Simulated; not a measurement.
# Li2AgAl, PBE: a self-consistent calculation at fixed positions

Program: an electronic-structure code (development build), plane waves with its own PAW datasets. The cell is strained, with displaced atoms. It was generated, and needn't be a real material.

## Input

Lengths are in Å, energies in eV and positions fractional. Keys for the starting density, mixing and convergence are left out.

```yaml
crystal:
  lattice:
    - [-0.030003, 3.235807, 3.196916]
    - [3.085232, -0.058641, 3.225554]
    - [3.035332, 3.214546, -0.008741]
  atoms:
    - { symbol: Li, position: [0.538051, 0.500923, 0.520037] }
    - { symbol: Ag, position: [0.77233, 0.762362, 0.722264] }
    - { symbol: Al, position: [0.987253, 0.012267, 0.990445] }
    - { symbol: Li, position: [0.30318, 0.271353, 0.141298] }
kpoints:
  mp_grid: { grid: [5, 5, 5], shift: [0.5, 0.5, 0.0] }
magnetization:
  spin_polarized: false
scf:
  occupations: { method: fermi_dirac, width: 0.1426 }
  lower_state_search: "off"
hamiltonian:
  pseudopotentials: { kind: paw }
  xc: pbe
basis:
  ecutwfc: 420
```

## Result

- Free energy: -8538.1564 eV per cell, -2134.5391 eV per atom (its zero depends on the PAW datasets)
- Energy extrapolated to zero smearing: -8538.1136 eV per cell
- Valence electrons: 28
- k-points at the start of the run: 63
- Spin: not polarised

Electrons near each atom are the smooth valence density's integral over a sphere (radii in Å: Li 1.40, Ag 1.40, Al 1.40). The spheres may overlap, only waves up to 11 Å⁻¹ are summed, and the values aren't ionic charges.

| Atom | Electrons |
|---|---|
| Li 1 | 2.82 |
| Ag 2 | 18.14 |
| Al 3 | 1.99 |
| Li 4 | 2.81 |

Long-wave Fourier components of the smooth valence density, as the integral over the cell of the density times exp(-iG·r), in electrons:

| h k l | d, Å | Re | Im |
|---|---|---|---|
| 0 1 0 | 3.723 | -0.26 | 12.2 |
| 1 0 0 | 3.680 | 0.25 | 12.8 |
| 0 0 1 | 3.645 | -2.27 | 12.8 |
| 1 1 1 | 3.634 | -2.06 | -11.4 |
| 1 0 1 | 3.253 | -12.7 | -1.72 |
| 1 1 0 | 3.215 | -12.1 | 3.28 |
| 0 1 1 | 3.075 | -12.0 | -2.48 |
| 0 1 -1 | 2.300 | 12.2 | -3.43 |
| 2 1 1 | 2.274 | 12.4 | -2.87 |
| 1 -1 0 | 2.263 | 12.7 | -1.28 |
| 1 2 1 | 2.229 | 12.4 | -1.60 |
| 1 0 -1 | 2.215 | 11.3 | -4.41 |
| 1 1 2 | 2.207 | 11.6 | 1.70 |
| 1 -1 1 | 1.971 | -1.74 | 7.24 |

This state isn't known to be the ground state.
